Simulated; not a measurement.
# Pr2K2Te4, a composed functional: a self-consistent calculation at fixed positions

Program: an electronic-structure code (development build), plane waves with its own PAW datasets. The cell is a slab in vacuum. It was generated, and needn't be a real material.

## Input

Lengths are in Å, energies in eV and positions fractional. Keys for the starting density, mixing and convergence are left out.

```yaml
crystal:
  lattice:
    - [4.346267, 0.0, 0.0]
    - [-0.282677, -8.495174, 0.0]
    - [0.0, 0.0, 22.90956373]
  atoms:
    - { symbol: Pr, position: [0.879136, 0.989337, 0.37253363] }
    - { symbol: Pr, position: [0.333907, 0.780647, 0.54537789] }
    - { symbol: K, position: [0.394057, 0.451105, 0.37102409] }
    - { symbol: K, position: [0.804774, 0.292335, 0.54573535] }
    - { symbol: Te, position: [0.839218, 0.646948, 0.45297872] }
    - { symbol: Te, position: [0.355706, 0.478537, 0.62897591] }
    - { symbol: Te, position: [0.309597, 0.077659, 0.45275666] }
    - { symbol: Te, position: [0.799853, 0.911837, 0.6136306] }
kpoints:
  mp_grid: { grid: [4, 2, 1], shift: [0.0, 0.5, 0.0] }
magnetization:
  spin_polarized: false
scf:
  occupations: { method: gaussian, width: 0.0112 }
  lower_state_search: "off"
hamiltonian:
  pseudopotentials: { kind: paw }
  xc: { exchange: { rpbe: 0.47, pbe: 0.53 }, correlation: lyp }
efield:
  axis: 3
  dipole_correction: true
basis:
  ecutwfc: 420
```

## Result

- Free energy: -44872.8527 eV per cell, -5609.1066 eV per atom (its zero depends on the PAW datasets)
- Energy extrapolated to zero smearing: -44872.8484 eV per cell
- Valence electrons: 108
- k-points at the start of the run: 4
- Spin: not polarised

Electrons near each atom are the smooth valence density's integral over a sphere (radii in Å: Pr 1.40, K 1.40, Te 1.40). The spheres may overlap, only waves up to 11 Å⁻¹ are summed, and the values aren't ionic charges.

| Atom | Electrons |
|---|---|
| Pr 1 | 10.47 |
| Pr 2 | 10.44 |
| K 3 | 7.84 |
| K 4 | 7.86 |
| Te 5 | 14.21 |
| Te 6 | 14.02 |
| Te 7 | 14.32 |
| Te 8 | 14.21 |

Long-wave Fourier components of the smooth valence density, as its integral over the cell times exp(-iG·r), in electrons:

| h k l | d, Å | Re | Im |
|---|---|---|---|
| 0 0 1 | 22.910 | -88.9 | 3.25 |
| 0 0 2 | 11.455 | 43.4 | -4.04 |
| 0 1 0 | 8.495 | 5.72 | 12.4 |
| 0 1 1 | 7.965 | -10.2 | -17.3 |
| 0 1 -1 | 7.965 | -1.47 | -5.01 |
| 0 0 3 | 7.636 | 2.20 | 0.73 |
| 0 1 2 | 6.824 | 11.8 | 15.5 |
| 0 1 -2 | 6.824 | -0.37 | 0.14 |
| 0 0 4 | 5.727 | -26.4 | 5.94 |
| 0 1 3 | 5.679 | -8.49 | -7.50 |
| 0 1 -3 | 5.679 | -0.08 | 0.79 |
| 0 1 4 | 4.749 | 0.85 | -1.53 |
| 0 1 -4 | 4.749 | 1.14 | 0.01 |
| 0 0 5 | 4.582 | 24.7 | -12.9 |

This state isn't known to be the ground state.
